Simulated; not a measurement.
# TiS2Li, PBE with spin-orbit coupling: a self-consistent calculation at fixed positions

Program: an electronic-structure code (development build), plane waves with its own PAW datasets. The cell is strained, with displaced atoms. It was generated, and needn't be a real material.

## Input

Lengths are in Å, energies in eV and positions fractional. Keys for the starting density, mixing and convergence are left out.

```yaml
crystal:
  lattice:
    - [3.378888, -0.00092, 0.003536]
    - [-1.69024, 2.915918, -0.005293]
    - [0.005913, -0.006807, 5.636647]
  atoms:
    - { symbol: Ti, position: [0.968245, 0.004953, 0.019931], spin: 1, spin_axis: [0.00105, -0.00121, 1.0] }
    - { symbol: S, position: [0.318989, 0.668939, 0.253649] }
    - { symbol: S, position: [0.647265, 0.330789, 0.754791] }
    - { symbol: Li, position: [0.986052, 0.999996, 0.482211] }
kpoints:
  mp_grid: { grid: [6, 6, 3], shift: [0.0, 0.5, 0.0] }
magnetization:
  noncollinear: true
  spin_orbit: true
scf:
  occupations: { method: fermi_dirac }
hamiltonian:
  pseudopotentials: { kind: paw_fr }
  xc: pbe
basis:
  ecutwfc: 420
```

## Result

- Free energy: -4513.8488 eV per cell, -1128.4622 eV per atom (its zero depends on the PAW datasets)
- Energy extrapolated to zero smearing: -4513.8165 eV per cell
- Valence electrons: 27
- k-points at the start of the run: 108
- Spin: spinor wavefunctions, with every site's spin moment under 0.01 μB

Electrons near each atom are the smooth valence density's integral over a sphere (radii in Å: Ti 1.40, S 1.32, Li 1.40). The spheres may overlap, only waves up to 11 Å⁻¹ are summed, and the values aren't ionic charges.

| Atom | Electrons |
|---|---|
| Ti 1 | 11.32 |
| S 2 | 5.67 |
| S 3 | 5.50 |
| Li 4 | 3.37 |

Long-wave Fourier components of the smooth valence density, as its integral over the cell times exp(-iG·r), in electrons:

| h k l | d, Å | Re | Im |
|---|---|---|---|
| 0 0 1 | 5.637 | 7.60 | -1.53 |
| 1 -1 0 | 2.924 | 6.29 | 1.56 |
| 1 0 0 | 2.923 | 6.26 | 1.30 |
| 0 1 0 | 2.916 | 6.52 | -0.21 |
| 0 0 2 | 2.818 | 3.65 | -1.05 |
| 1 -1 1 | 2.599 | 8.14 | 0.60 |
| 1 0 1 | 2.595 | 1.29 | -0.13 |
| 1 0 -1 | 2.594 | 7.72 | 2.56 |
| 1 -1 -1 | 2.592 | 0.86 | 1.85 |
| 0 1 -1 | 2.592 | 1.19 | 0.71 |
| 0 1 1 | 2.587 | 8.05 | -1.29 |
| 1 -1 2 | 2.032 | 7.23 | 0.37 |
| 1 0 2 | 2.029 | 7.13 | 0.28 |
| 0 1 -2 | 2.029 | 7.01 | 0.75 |

This state isn't known to be the ground state.
